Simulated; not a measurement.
# Si6V10, a composed functional +U: a self-consistent calculation at fixed positions

Program: an electronic-structure code (development build), plane waves with its own PAW datasets. The cell is strained, with displaced atoms. It was generated, and needn't be a real material.

## Input

Lengths are in Å, energies in eV and positions fractional. Keys for the starting density, mixing and convergence are left out.

```yaml
crystal:
  lattice:
    - [3.758921, 6.130214, -0.080162]
    - [-3.427175, 5.938681, 0.04274]
    - [-0.083404, -0.014662, 4.953951]
  atoms:
    - { symbol: Si, position: [0.619835, 0.39757, 0.222082] }
    - { symbol: Si, position: [0.601104, 0.001399, 0.745316] }
    - { symbol: Si, position: [0.992061, 0.610639, 0.237556] }
    - { symbol: Si, position: [0.392525, 0.607671, 0.749299] }
    - { symbol: Si, position: [0.394682, 0.972596, 0.276498] }
    - { symbol: Si, position: [0.98103, 0.399541, 0.738802] }
    - { symbol: V, position: [0.253027, 0.733015, 0.265094] }
    - { symbol: V, position: [0.234091, 0.995276, 0.76942] }
    - { symbol: V, position: [0.989602, 0.251599, 0.239863] }
    - { symbol: V, position: [0.775974, 0.233123, 0.767642] }
    - { symbol: V, position: [0.766851, 0.988, 0.25843] }
    - { symbol: V, position: [0.990981, 0.747766, 0.742772] }
    - { symbol: V, position: [0.351744, 0.336966, 0.990803] }
    - { symbol: V, position: [0.661451, 0.675991, 0.508986] }
    - { symbol: V, position: [0.682439, 0.649311, 0.997931] }
    - { symbol: V, position: [0.342639, 0.318169, 0.488591] }
kpoints:
  mp_grid: { grid: [3, 3, 4], shift: [0.5, 0.0, 0.5] }
magnetization:
  spin_polarized: false
scf:
  occupations: { method: fermi_dirac, width: 0.0168 }
  lower_state_search: "off"
hamiltonian:
  pseudopotentials: { kind: paw }
  xc:
    exchange: { pbe: { weight: 1.0, kappa: 0.64, mu: 0.1763 } }
    correlation: lyp
  hubbard:
    projectors: all-electron-ortho-atomic
    sites: [{ species: V, l: d, u_eff: 2.59 }]
basis:
  ecutwfc: 420
```

## Result

- Free energy: -32724.0073 eV per cell, -2045.2505 eV per atom (its zero depends on the PAW datasets)
- Energy extrapolated to zero smearing: -32724.0006 eV per cell
- Valence electrons: 154
- k-points at the start of the run: 18
- Spin: not polarised

Electrons near each atom are the smooth valence density's integral over a sphere (radii in Å: Si 1.40, V 1.40). The spheres may overlap, only waves up to 11 Å⁻¹ are summed, and the values aren't ionic charges.

| Atom | Electrons |
|---|---|
| Si 1 | 4.08 |
| Si 2 | 3.97 |
| Si 3 | 4.02 |
| Si 4 | 3.99 |
| Si 5 | 3.93 |
| Si 6 | 4.05 |
| V 7 | 12.41 |
| V 8 | 12.26 |
| V 9 | 12.32 |
| V 10 | 12.38 |
| V 11 | 12.29 |
| V 12 | 12.30 |
| V 13 | 12.64 |
| V 14 | 12.88 |
| V 15 | 12.90 |
| V 16 | 12.59 |

Eigenvalues of the Hubbard occupation matrices (for one spin):

- V 7 3d: 0.26 0.36 0.43 0.49 0.50
- V 8 3d: 0.31 0.34 0.39 0.47 0.51
- V 9 3d: 0.30 0.34 0.41 0.46 0.51
- V 10 3d: 0.26 0.36 0.44 0.48 0.49
- V 11 3d: 0.26 0.35 0.43 0.46 0.52
- V 12 3d: 0.28 0.31 0.46 0.46 0.50
- V 13 3d: 0.30 0.35 0.42 0.43 0.56
- V 14 3d: 0.30 0.36 0.41 0.47 0.57
- V 15 3d: 0.30 0.36 0.42 0.46 0.56
- V 16 3d: 0.28 0.34 0.39 0.45 0.58

Long-wave Fourier components of the smooth valence density, as its integral over the cell times exp(-iG·r), in electrons:

| h k l | d, Å | Re | Im |
|---|---|---|---|
| 1 0 0 | 6.317 | -0.40 | 3.34 |
| 1 1 0 | 6.028 | -0.49 | 0.01 |
| 0 1 0 | 6.024 | -3.54 | 1.21 |
| 0 0 1 | 4.952 | 1.12 | 0.61 |
| 1 0 -1 | 3.959 | 1.77 | 0.42 |
| 0 1 1 | 3.875 | -2.35 | -1.84 |
| 1 0 1 | 3.838 | 0.63 | 2.92 |
| 1 1 -1 | 3.835 | 1.12 | -1.42 |
| 1 1 1 | 3.817 | 4.43 | -2.52 |
| 0 1 -1 | 3.778 | -2.10 | -5.16 |
| 2 1 0 | 3.590 | 17.4 | -4.57 |
| 1 -1 0 | 3.587 | 16.1 | -0.02 |
| 1 2 0 | 3.428 | 14.0 | -1.37 |
| 2 0 0 | 3.159 | -28.7 | 7.86 |

This state isn't known to be the ground state.
